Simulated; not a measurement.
# P2Li6, a composed functional: a self-consistent calculation at fixed positions

Program: an electronic-structure code (development build), plane waves with its own PAW datasets. The cell is strained, with displaced atoms. It was generated, and needn't be a real material.

## Input

Lengths are in Å, energies in eV and positions fractional. Keys for the starting density, mixing and convergence are left out.

```yaml
crystal:
  lattice:
    - [2.115888, 3.683484, 1.6e-05]
    - [-2.136666, 3.695481, -0.002539]
    - [0.004541, -0.00259, 7.562845]
  atoms:
    - { symbol: P, position: [0.366822, 0.307685, 0.238546] }
    - { symbol: P, position: [0.664692, 0.658642, 0.741537] }
    - { symbol: Li, position: [0.994607, 0.008228, 0.249451] }
    - { symbol: Li, position: [0.01306, 0.019747, 0.746424] }
    - { symbol: Li, position: [0.350673, 0.332153, 0.589691] }
    - { symbol: Li, position: [0.671012, 0.661819, 0.079761] }
    - { symbol: Li, position: [0.336472, 0.323703, 0.917562] }
    - { symbol: Li, position: [0.660907, 0.656785, 0.422519] }
kpoints:
  mp_grid: { grid: [3, 3, 2], shift: [0, 0, 0] }
magnetization:
  spin_polarized: false
scf:
  occupations: { method: fermi_dirac }
hamiltonian:
  pseudopotentials: { kind: paw }
  xc:
    exchange: pbe
    correlation: pbe
    exx: { coeff: 0.453, omega: 0.177 }
basis:
  ecutwfc: 420
```

## Result

The hybrid ran on the mesh above. Its free energy and density were then corrected to a 5×5×3 mesh, by adding the change that a PBE run showed between the two meshes.

- Free energy: -2748.2762 eV per cell, -343.5345 eV per atom (its zero depends on the PAW datasets)
- Valence electrons: 28
- k-points at the start of the run: 10
- Spin: not polarised

Electrons near each atom are the smooth valence density's integral over a sphere (radii in Å: P 1.39, Li 1.40). The spheres may overlap, only waves up to 11 Å⁻¹ are summed, and the values aren't ionic charges.

| Atom | Electrons |
|---|---|
| P 1 | 4.53 |
| P 2 | 4.55 |
| Li 3 | 2.95 |
| Li 4 | 2.95 |
| Li 5 | 2.76 |
| Li 6 | 2.76 |
| Li 7 | 2.78 |
| Li 8 | 2.77 |

Long-wave Fourier components of the smooth valence density, as its integral over the cell times exp(-iG·r), in electrons:

| h k l | d, Å | Re | Im |
|---|---|---|---|
| 0 0 1 | 7.563 | 0.08 | 0.20 |
| 0 0 2 | 3.781 | -5.65 | -0.98 |
| 0 1 0 | 3.693 | -2.56 | -0.80 |
| 1 1 0 | 3.689 | -2.24 | -0.53 |
| 1 0 0 | 3.675 | -3.53 | 0.37 |
| 0 1 -1 | 3.321 | 0.65 | 0.10 |
| 0 1 1 | 3.317 | -0.47 | -0.73 |
| 1 1 -1 | 3.317 | -1.44 | 0.40 |
| 1 1 1 | 3.315 | 0.59 | 0.17 |
| 1 0 1 | 3.307 | 0.01 | -0.13 |
| 1 0 -1 | 3.305 | 0.22 | -0.47 |
| 0 1 -2 | 2.644 | -4.14 | 0.46 |
| 1 1 -2 | 2.642 | -4.25 | 0.12 |
| 0 1 2 | 2.640 | -4.24 | 0.72 |

This state isn't known to be the ground state.
